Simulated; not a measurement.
# F2Ba2O2Pd, r2SCAN +U: a self-consistent calculation at fixed positions

Program: an electronic-structure code (development build), plane waves with its own PAW datasets. The cell matches entry 7117865 of the Crystallography Open Database, at 1.048 times its volume per atom.

## Input

Lengths are in Å, energies in eV and positions fractional. Keys for the starting density, mixing and convergence are left out.

```yaml
crystal:
  lattice:
    - [0.0, 4.204748, 0.0]
    - [4.204748, 0.0, 0.0]
    - [2.102374, 2.102374, -7.13313]
  atoms:
    - { symbol: F, position: [0.75, 0.25, 0.5] }
    - { symbol: F, position: [0.25, 0.75, 0.5] }
    - { symbol: Ba, position: [0.3652, 0.3652, 0.2696] }
    - { symbol: Ba, position: [0.6348, 0.6348, 0.7304] }
    - { symbol: O, position: [0.5, 0.0, 0.0] }
    - { symbol: O, position: [0.0, 0.5, 0.0] }
    - { symbol: Pd, position: [0.0, 0.0, 0.0], spin: 1.0 }
kpoints:
  mp_grid: { grid: [5, 5, 3], shift: [0.0, 0.0, 0.5] }
magnetization:
  spin_polarized: true
scf:
  occupations: { method: methfessel_paxton, width: 0.0864 }
hamiltonian:
  pseudopotentials: { kind: paw }
  xc: r2scan
  hubbard:
    projectors: all-electron-ortho-atomic
    sites:
      - { species: Pd, l: d, u_eff: 1.61 }
      - { species: F, l: p, u_eff: 0.0 }
    v: [{ species: [Pd, F], l: [d, p], v: 0.99, r_cut: 4.968 }]
basis:
  ecutwfc: 500
```

## Result

- Free energy: -21679.1502 eV per cell, -3097.0215 eV per atom (its zero depends on the PAW datasets)
- Energy extrapolated to zero smearing: -21679.1504 eV per cell
- Valence electrons: 64
- k-points at the start of the run: 24
- Spin: collinear
- Total spin moment of the cell: about 0.1 μB

Electrons near each atom are the smooth valence density's integral over a sphere (radii in Å: F 0.96, Ba 1.40, O 0.95, Pd 1.40). The spheres may overlap, only waves up to 11 Å⁻¹ are summed, and the values aren't ionic charges. The spin moments are the program's own, from other spheres that don't overlap.

| Atom | Electrons | Spin moment, μB |
|---|---|---|
| F 1 | 6.73 | 0.00 |
| F 2 | 6.73 | 0.00 |
| Ba 3 | 7.37 | 0.00 |
| Ba 4 | 7.37 | 0.00 |
| O 5 | 5.63 | 0.02 |
| O 6 | 5.63 | 0.02 |
| Pd 7 | 17.28 | 0.04 |

Long-wave Fourier components of the smooth valence density, as its integral over the cell times exp(-iG·r), in electrons:

| h k l | d, Å | Re | Im |
|---|---|---|---|
| 0 0 1 | 7.133 | 12.5 | 0.00 |
| 0 1 0 | 4.033 | 6.81 | 0.00 |
| 0 1 1 | 4.033 | 6.81 | 0.00 |
| 1 0 0 | 4.033 | 6.81 | 0.00 |
| 1 0 1 | 4.033 | 6.81 | 0.00 |
| 0 0 2 | 3.567 | 26.2 | 0.00 |
| 0 1 2 | 3.150 | 18.2 | 0.00 |
| 0 1 -1 | 3.150 | 18.2 | 0.00 |
| 1 0 2 | 3.150 | 18.2 | 0.00 |
| 1 0 -1 | 3.150 | 18.2 | 0.00 |
| 1 1 1 | 2.973 | -1.79 | 0.00 |
| 1 -1 0 | 2.973 | -1.79 | 0.00 |
| 1 1 0 | 2.744 | 12.2 | 0.00 |
| 1 1 2 | 2.744 | 12.2 | 0.00 |

This state isn't known to be the ground state.
